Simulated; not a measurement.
# SrCoO3Ni2N2Li2, a composed functional: a self-consistent calculation at fixed positions

Program: an electronic-structure code (development build), plane waves with its own PAW datasets. The cell is a stack of two films. It was generated, and needn't be a real material.

## Input

Lengths are in Å, energies in eV and positions fractional. Keys for the starting density, mixing and convergence are left out.

```yaml
crystal:
  lattice:
    - [3.853883, -0.004294, -0.008103]
    - [-0.004421, 3.734949, 0.017781]
    - [-0.023107, 0.049249, 10.584926]
  atoms:
    - { symbol: Sr, position: [0.595949, 0.792987, 0.281253] }
    - { symbol: Co, position: [0.056652, 0.275108, 0.09374], spin: 3.0 }
    - { symbol: O, position: [0.065635, 0.794103, 0.099006] }
    - { symbol: O, position: [0.065604, 0.268626, 0.280537] }
    - { symbol: O, position: [0.572053, 0.294438, 0.098502] }
    - { symbol: Ni, position: [0.751488, 0.294502, 0.588983], spin: 2.0 }
    - { symbol: Ni, position: [0.739906, 0.81892, 0.88078], spin: 2.0 }
    - { symbol: "N", position: [0.246342, 0.327425, 0.589908] }
    - { symbol: "N", position: [0.256528, 0.811508, 0.890534] }
    - { symbol: Li, position: [0.248255, 0.821222, 0.485768] }
    - { symbol: Li, position: [0.246942, 0.335616, 0.784969] }
kpoints:
  mp_grid: { grid: [5, 5, 2], shift: [0.5, 0.5, 0.0] }
magnetization:
  spin_polarized: true
scf:
  occupations: { method: fermi_dirac }
hamiltonian:
  pseudopotentials: { kind: paw }
  xc: { exchange: r2scan, correlation: pbe }
basis:
  ecutwfc: 500
```

## Result

- Free energy: -23257.8006 eV per cell, -2114.3455 eV per atom (its zero depends on the PAW datasets)
- Energy extrapolated to zero smearing: -23257.7397 eV per cell
- Valence electrons: 97
- k-points at the start of the run: 26
- Spin: collinear
- Total spin moment of the cell: about -0.8 μB

Electrons near each atom are the smooth valence density's integral over a sphere (radii in Å: Sr 1.40, Co 1.39, O 0.95, Ni 1.38, N 1.02, Li 1.40). The spheres may overlap, only waves up to 11 Å⁻¹ are summed, and the values aren't ionic charges. The spin moments are the program's own, from other spheres that don't overlap.

| Atom | Electrons | Spin moment, μB |
|---|---|---|
| Sr 1 | 8.05 | 0.00 |
| Co 2 | 17.34 | 2.32 |
| O 3 | 5.67 | 0.17 |
| O 4 | 5.63 | 0.08 |
| O 5 | 5.63 | 0.29 |
| Ni 6 | 17.59 | -1.09 |
| Ni 7 | 17.47 | -1.29 |
| N 8 | 4.74 | -0.42 |
| N 9 | 4.65 | -0.74 |
| Li 10 | 2.75 | 0.00 |
| Li 11 | 2.96 | -0.01 |

Long-wave Fourier components of the smooth valence density, as its integral over the cell times exp(-iG·r), in electrons:

| h k l | d, Å | Re | Im |
|---|---|---|---|
| 0 0 1 | 10.585 | 15.8 | -1.42 |
| 0 0 2 | 5.292 | 8.45 | -16.3 |
| 1 0 0 | 3.854 | 11.9 | 14.2 |
| 0 1 0 | 3.735 | 0.29 | -13.7 |
| 1 0 -1 | 3.626 | 21.9 | 3.86 |
| 1 0 1 | 3.616 | -3.19 | -11.4 |
| 0 1 1 | 3.532 | 0.38 | 15.1 |
| 0 0 3 | 3.528 | -11.6 | 17.3 |
| 0 1 -1 | 3.512 | 14.6 | 12.7 |
| 1 0 -2 | 3.122 | 8.28 | 14.3 |
| 1 0 2 | 3.109 | -0.02 | -9.65 |
| 0 1 2 | 3.065 | -42.4 | 6.38 |
| 0 1 -2 | 3.038 | 39.2 | -20.7 |
| 1 -1 0 | 2.685 | 2.18 | 14.3 |

This state isn't known to be the ground state.
